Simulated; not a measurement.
# Ga4OsF2, a composed functional: a self-consistent calculation at fixed positions

Program: an electronic-structure code (development build), plane waves with its own PAW datasets. The cell is a known structure type with other elements put in, at an estimated volume. It was generated, and needn't be a real material.

## Input

Lengths are in Å, energies in eV and positions fractional. Keys for the starting density, mixing and convergence are left out.

```yaml
crystal:
  lattice:
    - [0.0, 0.0, 5.01382718]
    - [3.15219131, -3.15219131, 2.50691359]
    - [3.15219131, 3.15219131, -2.50691359]
  atoms:
    - { symbol: Ga, position: [0.302, 0.0, 0.604] }
    - { symbol: Ga, position: [0.302, 0.396, 0.0] }
    - { symbol: Ga, position: [0.698, 0.0, 0.396] }
    - { symbol: Ga, position: [0.698, 0.604, 0.0] }
    - { symbol: Os, position: [0.0, 0.0, 0.0] }
    - { symbol: F, position: [0.75, 0.5, 0.5] }
    - { symbol: F, position: [0.25, 0.5, 0.5] }
kpoints:
  mp_grid: { grid: [5, 4, 4], shift: [0.5, 0.0, 0.0] }
magnetization:
  spin_polarized: false
scf:
  occupations: { method: fermi_dirac }
  lower_state_search: "off"
hamiltonian:
  pseudopotentials: { kind: paw }
  xc: { exchange: { rpw86: 0.26, b88: 0.74 }, correlation: pbesol }
basis:
  ecutwfc: 420
```

## Result

- Free energy: -28285.4407 eV per cell, -4040.7772 eV per atom (its zero depends on the PAW datasets)
- Energy extrapolated to zero smearing: -28285.3979 eV per cell
- Valence electrons: 82
- k-points at the start of the run: 27
- Spin: not polarised

Electrons near each atom are the smooth valence density's integral over a sphere (radii in Å: Ga 1.40, Os 1.40, F 0.96). The spheres may overlap, only waves up to 11 Å⁻¹ are summed, and the values aren't ionic charges.

| Atom | Electrons |
|---|---|
| Ga 1 | 11.95 |
| Ga 2 | 11.95 |
| Ga 3 | 11.95 |
| Ga 4 | 11.95 |
| Os 5 | 14.57 |
| F 6 | 6.69 |
| F 7 | 6.69 |

Long-wave Fourier components of the smooth valence density, as its integral over the cell times exp(-iG·r), in electrons:

| h k l | d, Å | Re | Im |
|---|---|---|---|
| 0 0 1 | 4.458 | 4.08 | 0.00 |
| 0 1 0 | 4.458 | 4.08 | 0.00 |
| 1 0 0 | 3.924 | -1.75 | 0.00 |
| 1 0 -1 | 3.924 | -1.76 | 0.00 |
| 1 1 0 | 3.924 | -1.76 | 0.00 |
| 1 1 -1 | 3.924 | -1.77 | 0.00 |
| 0 1 1 | 3.152 | -8.66 | 0.00 |
| 0 1 -1 | 3.152 | -8.66 | 0.00 |
| 2 1 -1 | 2.507 | 30.0 | 0.00 |
| 1 0 1 | 2.458 | 15.2 | 0.00 |
| 1 0 -2 | 2.458 | 15.1 | 0.00 |
| 1 1 1 | 2.458 | 15.2 | 0.00 |
| 1 1 -2 | 2.458 | 15.1 | 0.00 |
| 1 2 0 | 2.458 | 15.1 | 0.00 |

This state isn't known to be the ground state.
